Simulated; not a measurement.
# CZr, PBE with spin-orbit coupling: a self-consistent calculation at fixed positions

Program: an electronic-structure code (development build), plane waves with its own PAW datasets. The cell matches entry 1562921 of the Crystallography Open Database, at 1.045 times its volume per atom.

## Input

Lengths are in Å, energies in eV and positions fractional. Keys for the starting density, mixing and convergence are left out.

```yaml
crystal:
  lattice:
    - [0.0, 2.38464676, 2.38464676]
    - [2.38464676, 0.0, 2.38464676]
    - [2.38464676, 2.38464676, 0.0]
  atoms:
    - { symbol: C, position: [0.0, 0.0, 0.0] }
    - { symbol: Zr, position: [0.5, 0.5, 0.5] }
kpoints:
  mp_grid: { grid: [6, 6, 6], shift: [0.0, 0.0, 0.0] }
magnetization:
  noncollinear: true
  spin_orbit: true
scf:
  occupations: { method: cold, width: 0.0289 }
hamiltonian:
  pseudopotentials: { kind: paw_fr }
  xc: pbe
basis:
  ecutwfc: 420
```

## Result

- Free energy: -4437.3156 eV per cell, -2218.6578 eV per atom (its zero depends on the PAW datasets)
- Energy extrapolated to zero smearing: -4437.3156 eV per cell
- Valence electrons: 16
- k-points at the start of the run: 16
- Spin: spinor wavefunctions, with every site's spin moment under 0.01 μB

Electrons near each atom are the smooth valence density's integral over a sphere (radii in Å: C 1.06, Zr 1.40). The spheres may overlap, only waves up to 11 Å⁻¹ are summed, and the values aren't ionic charges.

| Atom | Electrons |
|---|---|
| C 1 | 3.77 |
| Zr 2 | 10.16 |

Long-wave Fourier components of the smooth valence density, as its integral over the cell times exp(-iG·r), in electrons:

| h k l | d, Å | Re | Im |
|---|---|---|---|
| 0 0 1 | 2.754 | -3.12 | 0.00 |
| 0 1 0 | 2.754 | -3.12 | 0.00 |
| 1 0 0 | 2.754 | -3.12 | 0.00 |
| 1 1 1 | 2.754 | -3.12 | 0.00 |
| 0 1 1 | 2.385 | 6.08 | 0.00 |
| 1 0 1 | 2.385 | 6.08 | 0.00 |
| 1 1 0 | 2.385 | 6.08 | 0.00 |
| 0 1 -1 | 1.686 | 2.77 | 0.00 |
| 1 0 -1 | 1.686 | 2.77 | 0.00 |
| 1 1 2 | 1.686 | 2.77 | 0.00 |
| 1 2 1 | 1.686 | 2.77 | 0.00 |
| 1 -1 0 | 1.686 | 2.77 | 0.00 |
| 2 1 1 | 1.686 | 2.77 | 0.00 |
| 0 1 2 | 1.438 | -0.90 | 0.00 |

This state isn't known to be the ground state.
